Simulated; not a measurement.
# Bi2O4ClEu, PBE: a self-consistent calculation at fixed positions

Program: an electronic-structure code (development build), plane waves with its own PAW datasets. The cell is strained, with displaced atoms. It was generated, and needn't be a real material.

## Input

Lengths are in Å, energies in eV and positions fractional. Keys for the starting density, mixing and convergence are left out.

```yaml
crystal:
  lattice:
    - [3.944745, 0.01432, 0.049677]
    - [0.01432, 3.830262, -0.039793]
    - [0.114348, -0.091597, 8.79499]
  atoms:
    - { symbol: Bi, position: [0.451064, 0.456747, 0.713511] }
    - { symbol: Bi, position: [0.428725, 0.463197, 0.287344] }
    - { symbol: O, position: [0.493667, 0.009269, 0.820496] }
    - { symbol: O, position: [0.997624, 0.476627, 0.854912] }
    - { symbol: O, position: [0.50045, 0.010325, 0.168605] }
    - { symbol: O, position: [0.017455, 0.501324, 0.180548] }
    - { symbol: Cl, position: [0.024406, 0.987951, 0.500883] }
    - { symbol: Eu, position: [0.988945, 0.065068, 0.989806] }
kpoints:
  mp_grid: { grid: [5, 5, 2], shift: [0.5, 0.0, 0.5] }
magnetization:
  spin_polarized: false
scf:
  occupations: { method: fermi_dirac }
  lower_state_search: "off"
hamiltonian:
  pseudopotentials: { kind: paw }
  xc: pbe
basis:
  ecutwfc: 420
```

## Result

- Free energy: -36905.5473 eV per cell, -4613.1934 eV per atom (its zero depends on the PAW datasets)
- Energy extrapolated to zero smearing: -36905.1775 eV per cell
- Valence electrons: 78
- k-points at the start of the run: 25
- Spin: not polarised

Electrons near each atom are the smooth valence density's integral over a sphere (radii in Å: Bi 1.40, O 0.95, Cl 1.28, Eu 1.40). The spheres may overlap, only waves up to 11 Å⁻¹ are summed, and the values aren't ionic charges.

| Atom | Electrons |
|---|---|
| Bi 1 | 12.88 |
| Bi 2 | 13.13 |
| O 3 | 5.76 |
| O 4 | 5.77 |
| O 5 | 5.71 |
| O 6 | 5.78 |
| Cl 7 | 6.21 |
| Eu 8 | 14.96 |

Long-wave Fourier components of the smooth valence density, as the integral over the cell of the density times exp(-iG·r), in electrons:

| h k l | d, Å | Re | Im |
|---|---|---|---|
| 0 0 1 | 8.791 | 14.2 | 0.47 |
| 0 0 2 | 4.396 | -12.3 | 2.28 |
| 1 0 0 | 3.944 | -1.88 | -7.81 |
| 0 1 0 | 3.830 | -3.39 | -10.3 |
| 1 0 1 | 3.633 | 9.91 | 2.30 |
| 1 0 -1 | 3.564 | 12.9 | 3.13 |
| 0 1 -1 | 3.538 | 8.21 | -5.94 |
| 0 1 1 | 3.484 | 10.5 | -2.77 |
| 1 0 2 | 2.974 | 27.0 | 8.06 |
| 0 0 3 | 2.930 | -1.49 | 3.78 |
| 0 1 -2 | 2.918 | 22.9 | 0.65 |
| 1 0 -2 | 2.899 | 26.2 | 2.93 |
| 0 1 2 | 2.858 | 24.3 | 0.03 |
| 1 1 0 | 2.758 | 6.06 | 5.32 |

This state isn't known to be the ground state. Spin polarisation was switched off, and a magnetic state may lie much lower.
